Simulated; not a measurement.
# As12Bi2Ag, PBE: a self-consistent calculation at fixed positions

Program: an electronic-structure code (development build), plane waves with its own PAW datasets. The cell is a known structure type with other elements put in, then strained and with its atoms displaced. It was generated, and needn't be a real material.

## Input

Lengths are in Å, energies in eV and positions fractional. Keys for the starting density, mixing and convergence are left out.

```yaml
crystal:
  lattice:
    - [6.101133, -0.012119, -0.06171]
    - [2.736834, 6.079372, -0.073197]
    - [0.087642, 2.679013, 9.966221]
  atoms:
    - { symbol: As, position: [0.31967, 0.244935, 0.223988] }
    - { symbol: As, position: [0.667013, 0.773397, 0.767525] }
    - { symbol: As, position: [0.119545, 0.813783, 0.286923] }
    - { symbol: As, position: [0.866508, 0.212129, 0.715512] }
    - { symbol: As, position: [0.657912, 0.77094, 0.126566] }
    - { symbol: As, position: [0.327284, 0.239915, 0.871967] }
    - { symbol: As, position: [0.762336, 0.267932, 0.364615] }
    - { symbol: As, position: [0.253813, 0.740041, 0.634675] }
    - { symbol: Bi, position: [0.72938, 0.018805, 0.232893] }
    - { symbol: Bi, position: [0.289854, 0.970188, 0.774542] }
    - { symbol: As, position: [0.691282, 0.750404, 0.422156] }
    - { symbol: As, position: [0.339435, 0.218556, 0.57164] }
    - { symbol: As, position: [0.7932, 0.25534, 0.044726] }
    - { symbol: As, position: [0.188174, 0.756329, 0.954402] }
    - { symbol: Ag, position: [0.498813, 0.496093, 0.49185] }
kpoints:
  mp_grid: { grid: [3, 3, 2], shift: [0.0, 0.5, 0.0] }
magnetization:
  spin_polarized: false
scf:
  occupations: { method: fermi_dirac }
  lower_state_search: "off"
hamiltonian:
  pseudopotentials: { kind: paw }
  xc: pbe
basis:
  ecutwfc: 420
```

## Result

- Free energy: -90628.1007 eV per cell, -6041.8734 eV per atom (its zero depends on the PAW datasets)
- Energy extrapolated to zero smearing: -90627.9131 eV per cell
- Valence electrons: 229
- k-points at the start of the run: 10
- Spin: not polarised

Electrons near each atom are the smooth valence density's integral over a sphere (radii in Å: As 1.40, Bi 1.40, Ag 1.40). The spheres may overlap, only waves up to 11 Å⁻¹ are summed, and the values aren't ionic charges.

| Atom | Electrons |
|---|---|
| As 1 | 13.90 |
| As 2 | 14.20 |
| As 3 | 14.14 |
| As 4 | 13.85 |
| As 5 | 13.88 |
| As 6 | 13.90 |
| As 7 | 14.05 |
| As 8 | 13.99 |
| Bi 9 | 13.94 |
| Bi 10 | 13.97 |
| As 11 | 14.03 |
| As 12 | 13.98 |
| As 13 | 13.87 |
| As 14 | 13.91 |
| Ag 15 | 18.45 |

Long-wave Fourier components of the smooth valence density, as its integral over the cell times exp(-iG·r), in electrons:

| h k l | d, Å | Re | Im |
|---|---|---|---|
| 0 0 1 | 9.986 | -14.0 | -1.24 |
| 0 1 0 | 5.888 | 21.1 | -0.13 |
| 0 1 1 | 5.746 | 17.5 | 1.20 |
| 1 0 0 | 5.536 | -30.6 | 1.40 |
| 1 1 0 | 5.294 | 17.3 | -1.67 |
| 1 0 -1 | 5.079 | -15.5 | 1.25 |
| 0 0 2 | 4.993 | -20.9 | 2.43 |
| 1 1 1 | 4.938 | 13.9 | -0.80 |
| 1 0 1 | 4.635 | 50.9 | -4.41 |
| 0 1 -1 | 4.590 | 19.4 | -1.57 |
| 1 1 -1 | 4.455 | -37.8 | 2.42 |
| 0 1 2 | 4.394 | -44.4 | -3.20 |
| 1 0 -2 | 3.924 | -13.6 | -3.79 |
| 1 1 2 | 3.880 | 19.1 | 3.58 |

This state isn't known to be the ground state.
